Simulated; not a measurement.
# CuO2Ca2Cl2Au, PBE with spin-orbit coupling: a self-consistent calculation at fixed positions

Program: an electronic-structure code (development build), plane waves with its own PAW datasets. The cell is a crystal's, with a point defect. It was generated, and needn't be a real material.

## Input

Lengths are in Å, energies in eV and positions fractional. Keys for the starting density, mixing and convergence are left out.

```yaml
crystal:
  lattice:
    - [-0.019589, 4.123994, 0.046151]
    - [3.958554, -0.019589, -0.058346]
    - [2.082485, 1.962819, -7.69554]
  atoms:
    - { symbol: Cu, position: [0.007226, 0.004085, 0.992972], spin: 1, spin_axis: [-0.00475, 0.99993, 0.01119] }
    - { symbol: O, position: [0.507199, 0.005454, 0.995179] }
    - { symbol: O, position: [0.005655, 0.499139, 2.5e-05] }
    - { symbol: Ca, position: [0.39528, 0.396555, 0.215727] }
    - { symbol: Ca, position: [0.579141, 0.606688, 0.79411] }
    - { symbol: Cl, position: [0.178521, 0.17171, 0.642486] }
    - { symbol: Cl, position: [0.812298, 0.810242, 0.367151] }
    - { symbol: Au, position: [0.243392, 0.778455, 0.493399] }
kpoints:
  mp_grid: { grid: [5, 5, 3], shift: [0.0, 0.5, 0.0] }
magnetization:
  noncollinear: true
  spin_orbit: true
scf:
  occupations: { method: fermi_dirac }
hamiltonian:
  pseudopotentials: { kind: paw_fr }
  xc: pbe
total_charge: -1
basis:
  ecutwfc: 420
```

## Result

- Free energy: -26730.6690 eV per cell, -3341.3336 eV per atom (its zero depends on the PAW datasets)
- Energy extrapolated to zero smearing: -26730.6391 eV per cell
- Valence electrons: 85
- k-points at the start of the run: 75
- Spin: spinor wavefunctions, with every site's spin moment under 0.01 μB

Electrons near each atom are the smooth valence density's integral over a sphere (radii in Å: Cu 1.40, O 0.95, Ca 1.40, Cl 1.28, Au 1.40). The spheres may overlap, only waves up to 11 Å⁻¹ are summed, and the values aren't ionic charges.

| Atom | Electrons |
|---|---|
| Cu 1 | 19.00 |
| O 2 | 5.65 |
| O 3 | 5.66 |
| Ca 4 | 8.56 |
| Ca 5 | 8.56 |
| Cl 6 | 6.61 |
| Cl 7 | 6.60 |
| Au 8 | 18.63 |

Long-wave Fourier components of the smooth valence density, as its integral over the cell times exp(-iG·r), in electrons:

| h k l | d, Å | Re | Im |
|---|---|---|---|
| 0 0 1 | 7.686 | 8.48 | 0.34 |
| 1 0 0 | 4.005 | 9.07 | -16.0 |
| 1 0 1 | 3.960 | 8.95 | 13.7 |
| 0 1 1 | 3.860 | 7.32 | -13.2 |
| 0 0 2 | 3.843 | 26.9 | 3.76 |
| 0 1 0 | 3.805 | 11.7 | 13.5 |
| 1 0 -1 | 3.248 | 11.5 | 11.4 |
| 1 0 2 | 3.177 | 14.8 | -11.5 |
| 0 1 2 | 3.177 | 13.6 | 13.0 |
| 0 1 -1 | 3.088 | 9.71 | -13.6 |
| 1 -1 0 | 2.868 | 11.8 | -1.71 |
| 1 1 1 | 2.842 | 11.6 | 1.83 |
| 1 -1 -1 | 2.720 | 15.3 | 1.74 |
| 1 1 2 | 2.670 | 13.7 | -0.21 |

This state isn't known to be the ground state.
